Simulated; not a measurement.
# Sn4Y2BaMg2Li2Si2, a composed functional: a self-consistent calculation at fixed positions

Program: an electronic-structure code (development build), plane waves with its own PAW datasets. The cell is a stack of two films. It was generated, and needn't be a real material.

## Input

Lengths are in Å, energies in eV and positions fractional. Keys for the starting density, mixing and convergence are left out.

```yaml
crystal:
  lattice:
    - [4.551269, 0.110129, 0.017036]
    - [2.478081, 8.267175, -0.203452]
    - [0.034203, -0.231506, 9.086601]
  atoms:
    - { symbol: Sn, position: [0.37088, 0.031161, 0.348693] }
    - { symbol: Sn, position: [0.585771, 0.648599, 0.016537] }
    - { symbol: Sn, position: [0.413646, 0.981824, 0.095038] }
    - { symbol: Sn, position: [0.214307, 0.36835, 0.426859] }
    - { symbol: "Y", position: [0.765524, 0.282094, 0.164939] }
    - { symbol: "Y", position: [0.038793, 0.732924, 0.280823] }
    - { symbol: Ba, position: [0.548974, 0.536549, 0.638511] }
    - { symbol: Mg, position: [0.764409, 0.12393, 0.577825] }
    - { symbol: Mg, position: [0.364113, 0.927558, 0.700041] }
    - { symbol: Li, position: [0.932059, 0.797714, 0.83201] }
    - { symbol: Li, position: [0.730027, 0.210997, 0.906117] }
    - { symbol: Si, position: [0.921488, 0.827612, 0.528712] }
    - { symbol: Si, position: [0.209245, 0.252509, 0.74632] }
kpoints:
  mp_grid: { grid: [4, 3, 2], shift: [0.0, 0.0, 0.5] }
magnetization:
  spin_polarized: false
scf:
  occupations: { method: fermi_dirac, width: 0.0252 }
  lower_state_search: "off"
hamiltonian:
  pseudopotentials: { kind: paw }
  xc: { exchange: r2scan, correlation: pbesol }
basis:
  ecutwfc: 500
```

## Result

- Free energy: -43448.0245 eV per cell, -3342.1557 eV per atom (its zero depends on the PAW datasets)
- Energy extrapolated to zero smearing: -43448.0199 eV per cell
- Valence electrons: 122
- k-points at the start of the run: 12
- Spin: not polarised

Electrons near each atom are the smooth valence density's integral over a sphere (radii in Å: Sn 1.40, Y 1.40, Ba 1.40, Mg 1.40, Li 1.40, Si 1.40). The spheres may overlap, only waves up to 11 Å⁻¹ are summed, and the values aren't ionic charges.

| Atom | Electrons |
|---|---|
| Sn 1 | 12.55 |
| Sn 2 | 12.27 |
| Sn 3 | 12.52 |
| Sn 4 | 12.36 |
| Y 5 | 8.75 |
| Y 6 | 8.94 |
| Ba 7 | 7.45 |
| Mg 8 | 8.98 |
| Mg 9 | 8.94 |
| Li 10 | 2.56 |
| Li 11 | 2.69 |
| Si 12 | 3.54 |
| Si 13 | 3.09 |

Long-wave Fourier components of the smooth valence density, as its integral over the cell times exp(-iG·r), in electrons:

| h k l | d, Å | Re | Im |
|---|---|---|---|
| 0 0 1 | 9.077 | -9.18 | -15.1 |
| 0 1 0 | 8.197 | 15.9 | -0.94 |
| 0 1 -1 | 6.246 | 1.61 | 17.2 |
| 0 1 1 | 5.933 | -4.62 | 10.7 |
| 0 0 2 | 4.539 | 3.58 | -11.7 |
| 1 1 0 | 4.438 | -8.68 | -13.5 |
| 1 0 0 | 4.327 | -20.8 | -6.75 |
| 0 2 0 | 4.098 | 5.27 | -2.01 |
| 0 1 -2 | 4.060 | -10.7 | 4.10 |
| 1 1 -1 | 3.995 | 1.32 | -30.9 |
| 1 1 1 | 3.980 | 6.74 | -7.77 |
| 1 0 1 | 3.941 | -19.3 | 9.84 |
| 0 1 2 | 3.887 | -7.57 | -9.30 |
| 1 0 -1 | 3.872 | -3.62 | 15.2 |

This state isn't known to be the ground state.
